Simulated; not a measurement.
# As4Nb2Ge, a composed functional: a self-consistent calculation at fixed positions

Program: an electronic-structure code (development build), plane waves with its own PAW datasets. The cell is a crystal's, with a point defect. It was generated, and needn't be a real material.

## Input

Lengths are in Å, energies in eV and positions fractional. Keys for the starting density, mixing and convergence are left out.

```yaml
crystal:
  lattice:
    - [0.010512, 3.435788, 0.020707]
    - [4.989605, -1.703354, -0.04529]
    - [-0.847576, 1.673728, -7.113656]
  atoms:
    - { symbol: As, position: [0.200639, 0.240898, 0.988503] }
    - { symbol: As, position: [0.879534, 0.749508, 0.017743] }
    - { symbol: Nb, position: [0.884818, 0.390073, 0.730818] }
    - { symbol: Nb, position: [0.171642, 0.572796, 0.29973] }
    - { symbol: As, position: [0.58349, 0.823667, 0.648752] }
    - { symbol: As, position: [0.417327, 0.169977, 0.388385] }
    - { symbol: Ge, position: [0.626486, 0.976903, 0.892736] }
kpoints:
  mp_grid: { grid: [6, 4, 3], shift: [0.0, 0.0, 0.5] }
magnetization:
  spin_polarized: false
scf:
  occupations: { method: fermi_dirac }
  lower_state_search: "off"
hamiltonian:
  pseudopotentials: { kind: paw }
  xc: { exchange: { rpbe: 0.87, slater: 0.13 }, correlation: lyp }
basis:
  ecutwfc: 420
```

## Result

- Free energy: -32731.2624 eV per cell, -4675.8946 eV per atom (its zero depends on the PAW datasets)
- Energy extrapolated to zero smearing: -32731.1853 eV per cell
- Valence electrons: 100
- k-points at the start of the run: 38
- Spin: not polarised

Electrons near each atom are the smooth valence density's integral over a sphere (radii in Å: As 1.40, Nb 1.40, Ge 1.40). The spheres may overlap, only waves up to 11 Å⁻¹ are summed, and the values aren't ionic charges.

| Atom | Electrons |
|---|---|
| As 1 | 14.75 |
| As 2 | 14.71 |
| Nb 3 | 11.46 |
| Nb 4 | 11.20 |
| As 5 | 14.89 |
| As 6 | 14.01 |
| Ge 7 | 15.00 |

Long-wave Fourier components of the smooth valence density, as its integral over the cell times exp(-iG·r), in electrons:

| h k l | d, Å | Re | Im |
|---|---|---|---|
| 0 0 1 | 7.129 | 13.9 | 10.2 |
| 0 1 0 | 4.964 | 7.58 | -0.02 |
| 0 1 -1 | 4.306 | 9.87 | -6.04 |
| 0 1 1 | 3.875 | 0.04 | 10.5 |
| 0 0 2 | 3.565 | 8.42 | 12.6 |
| 1 0 0 | 3.203 | -5.52 | 2.91 |
| 1 -1 1 | 3.179 | -2.25 | -3.12 |
| 1 -1 0 | 3.144 | -0.78 | 7.01 |
| 1 0 1 | 3.137 | -5.32 | 0.67 |
| 0 1 -2 | 3.062 | -4.81 | -9.82 |
| 0 1 2 | 2.753 | 27.2 | 5.25 |
| 1 0 -1 | 2.745 | 33.2 | 8.65 |
| 1 -1 2 | 2.710 | 30.8 | -16.9 |
| 1 -1 -1 | 2.647 | 28.1 | 6.21 |

This state isn't known to be the ground state.
